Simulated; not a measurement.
# F6LiRb2Bi, LDA: a self-consistent calculation at fixed positions

Program: an electronic-structure code (development build), plane waves with its own PAW datasets. The cell is a known structure type with other elements put in, at an estimated volume. It was generated, and needn't be a real material.

## Input

Lengths are in Å, energies in eV and positions fractional. Keys for the starting density, mixing and convergence are left out.

```yaml
crystal:
  lattice:
    - [0.0, 4.479722, 4.479722]
    - [4.479722, 0.0, 4.479722]
    - [4.479722, 4.479722, 0.0]
  atoms:
    - { symbol: F, position: [0.765, 0.235, 0.235] }
    - { symbol: F, position: [0.235, 0.765, 0.235] }
    - { symbol: F, position: [0.235, 0.765, 0.765] }
    - { symbol: F, position: [0.765, 0.235, 0.765] }
    - { symbol: F, position: [0.235, 0.235, 0.765] }
    - { symbol: F, position: [0.765, 0.765, 0.235] }
    - { symbol: Li, position: [0.5, 0.5, 0.5] }
    - { symbol: Rb, position: [0.25, 0.25, 0.25] }
    - { symbol: Rb, position: [0.75, 0.75, 0.75] }
    - { symbol: Bi, position: [0.0, 0.0, 0.0] }
kpoints:
  mp_grid: { grid: [4, 4, 4], shift: [0.0, 0.0, 0.0] }
magnetization:
  spin_polarized: false
scf:
  occupations: { method: fermi_dirac, width: 0.0707 }
  lower_state_search: "off"
hamiltonian:
  pseudopotentials: { kind: paw }
  xc: lda
total_charge: -1
basis:
  ecutwfc: 420
```

## Result

- Free energy: -23391.5223 eV per cell, -2339.1522 eV per atom (its zero depends on the PAW datasets)
- Energy extrapolated to zero smearing: -23391.4938 eV per cell
- Valence electrons: 79
- k-points at the start of the run: 8
- Spin: not polarised

Electrons near each atom are the smooth valence density's integral over a sphere (radii in Å: F 0.96, Li 1.40, Rb 1.40, Bi 1.40). The spheres may overlap, only waves up to 11 Å⁻¹ are summed, and the values aren't ionic charges.

| Atom | Electrons |
|---|---|
| F 1 | 6.71 |
| F 2 | 6.71 |
| F 3 | 6.71 |
| F 4 | 6.71 |
| F 5 | 6.71 |
| F 6 | 6.71 |
| Li 7 | 2.47 |
| Rb 8 | 7.46 |
| Rb 9 | 7.46 |
| Bi 10 | 13.24 |

Long-wave Fourier components of the smooth valence density, as its integral over the cell times exp(-iG·r), in electrons:

| h k l | d, Å | Re | Im |
|---|---|---|---|
| 0 0 1 | 5.173 | 12.9 | 0.00 |
| 0 1 0 | 5.173 | 12.9 | 0.00 |
| 1 0 0 | 5.173 | 12.9 | 0.00 |
| 1 1 1 | 5.173 | 12.9 | 0.00 |
| 0 1 1 | 4.480 | 13.8 | 0.00 |
| 1 0 1 | 4.480 | 13.8 | 0.00 |
| 1 1 0 | 4.480 | 13.8 | 0.00 |
| 0 1 -1 | 3.168 | 8.09 | 0.00 |
| 1 0 -1 | 3.168 | 8.09 | 0.00 |
| 1 1 2 | 3.168 | 8.09 | 0.00 |
| 1 2 1 | 3.168 | 8.09 | 0.00 |
| 1 -1 0 | 3.168 | 8.09 | 0.00 |
| 2 1 1 | 3.168 | 8.09 | 0.00 |
| 0 1 2 | 2.701 | 4.40 | 0.00 |

This state isn't known to be the ground state.
